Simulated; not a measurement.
# SSe, a composed functional: a self-consistent calculation at fixed positions

Program: an electronic-structure code (development build), plane waves with its own PAW datasets. The system is an isolated atom, molecule or cluster in a periodic box.

## Input

Lengths are in Å, energies in eV and positions fractional. Keys for the starting density, mixing and convergence are left out.

```yaml
crystal:
  lattice:
    - [10.832511, 0.0, 0.0]
    - [0.0, 11.752816, 0.0]
    - [0.0, 0.0, 12.16769]
  atoms:
    - { symbol: S, position: [0.506543177, 0.564664408, 0.567012243], spin: 0.5 }
    - { symbol: Se, position: [0.493456823, 0.435335592, 0.432987757], spin: 0.5 }
kpoints:
  mp_grid: { grid: [1, 1, 1], shift: [0.0, 0.0, 0.0] }
magnetization:
  spin_polarized: true
scf:
  occupations: { method: fermi_dirac, width: 0.0123 }
hamiltonian:
  pseudopotentials: { kind: paw }
  xc: { exchange: r2scan, correlation: pbesol }
basis:
  ecutwfc: 500
total_charge: 1
```

## Result

- Free energy: -6382.9429 eV per cell, -3191.4714 eV per atom (its zero depends on the PAW datasets)
- Energy extrapolated to zero smearing: -6382.9429 eV per cell
- Valence electrons: 21
- k-points at the start of the run: 1
- Spin: collinear
- Total spin moment of the cell: about 1.0 μB

Electrons near each atom are the smooth valence density's integral over a sphere (radii in Å: S 1.32, Se 1.40). The spheres may overlap, only waves up to 11 Å⁻¹ are summed, and the values aren't ionic charges. The spin moments are the program's own, from other spheres that don't overlap.

| Atom | Electrons | Spin moment, μB |
|---|---|---|
| S 1 | 4.82 | -0.14 |
| Se 2 | 14.50 | 0.60 |

Long-wave Fourier components of the smooth valence density, as its integral over the cell times exp(-iG·r), in electrons:

| h k l | d, Å | Re | Im |
|---|---|---|---|
| 0 0 1 | 12.168 | -18.6 | -3.94 |
| 0 1 0 | 11.753 | -18.7 | -3.81 |
| 1 0 0 | 10.832 | -20.2 | -0.40 |
| 0 1 1 | 8.453 | 13.5 | 7.01 |
| 0 1 -1 | 8.453 | 19.6 | -0.14 |
| 1 0 1 | 8.091 | 17.6 | 4.24 |
| 1 0 -1 | 8.091 | 18.2 | -3.53 |
| 1 1 0 | 7.965 | 17.6 | 4.11 |
| 1 -1 0 | 7.965 | 18.3 | -3.40 |
| 1 1 1 | 6.664 | -12.4 | -7.17 |
| 1 1 -1 | 6.664 | -18.9 | -0.25 |
| 1 -1 1 | 6.664 | -18.8 | -0.53 |
| 1 -1 -1 | 6.664 | -13.5 | 6.65 |
| 0 0 2 | 6.084 | 12.5 | 6.97 |

This state isn't known to be the ground state.
